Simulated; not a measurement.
# Ca4OSb2, r2SCAN with spin-orbit coupling: a self-consistent calculation at fixed positions

Program: an electronic-structure code (development build), plane waves with its own PAW datasets. The cell matches entry 7221475 of the Crystallography Open Database, at 0.990 times its volume per atom.

## Input

Lengths are in Å, energies in eV and positions fractional. Keys for the starting density, mixing and convergence are left out.

```yaml
crystal:
  lattice:
    - [0.0, 4.661923, 0.0]
    - [4.661923, 0.0, 0.0]
    - [2.330962, 2.330962, -8.14466]
  atoms:
    - { symbol: Ca, position: [0.5, 0.0, 0.0] }
    - { symbol: Ca, position: [0.0, 0.5, 0.0] }
    - { symbol: Ca, position: [0.3332, 0.3332, 0.3336] }
    - { symbol: Ca, position: [0.6668, 0.6668, 0.6664] }
    - { symbol: O, position: [0.5, 0.5, 0.0] }
    - { symbol: Sb, position: [0.1387, 0.1387, 0.7226] }
    - { symbol: Sb, position: [0.8613, 0.8613, 0.2774] }
kpoints:
  mp_grid: { grid: [4, 4, 3], shift: [0.5, 0.5, 0.5] }
magnetization:
  noncollinear: true
  spin_orbit: true
scf:
  occupations: { method: fermi_dirac }
hamiltonian:
  pseudopotentials: { kind: paw_fr }
  xc: r2scan
basis:
  ecutwfc: 500
```

## Result

- Free energy: -20840.0082 eV per cell, -2977.1440 eV per atom (its zero depends on the PAW datasets)
- Energy extrapolated to zero smearing: -20840.0082 eV per cell
- Valence electrons: 76
- k-points at the start of the run: 16
- Spin: spinor wavefunctions, with every site's spin moment under 0.01 μB

Electrons near each atom are the smooth valence density's integral over a sphere (radii in Å: Ca 1.40, O 0.95, Sb 1.40). The spheres may overlap, only waves up to 11 Å⁻¹ are summed, and the values aren't ionic charges.

| Atom | Electrons |
|---|---|
| Ca 1 | 8.57 |
| Ca 2 | 8.57 |
| Ca 3 | 8.35 |
| Ca 4 | 8.35 |
| O 5 | 5.68 |
| Sb 6 | 13.30 |
| Sb 7 | 13.30 |

Long-wave Fourier components of the smooth valence density, as its integral over the cell times exp(-iG·r), in electrons:

| h k l | d, Å | Re | Im |
|---|---|---|---|
| 0 0 1 | 8.145 | 10.1 | 0.00 |
| 0 1 0 | 4.482 | 2.41 | 0.00 |
| 1 0 0 | 4.482 | 2.41 | 0.00 |
| 0 1 1 | 4.482 | 2.41 | 0.00 |
| 1 0 1 | 4.482 | 2.41 | 0.00 |
| 0 0 2 | 4.072 | -8.65 | 0.00 |
| 0 1 2 | 3.537 | -10.0 | 0.00 |
| 0 1 -1 | 3.537 | -10.0 | 0.00 |
| 1 0 2 | 3.537 | -10.0 | 0.00 |
| 1 0 -1 | 3.537 | -10.0 | 0.00 |
| 1 1 1 | 3.296 | 24.0 | 0.00 |
| 1 -1 0 | 3.296 | 24.0 | 0.00 |
| 1 1 0 | 3.056 | -15.5 | 0.00 |
| 1 1 2 | 3.056 | -15.5 | 0.00 |

This state isn't known to be the ground state.
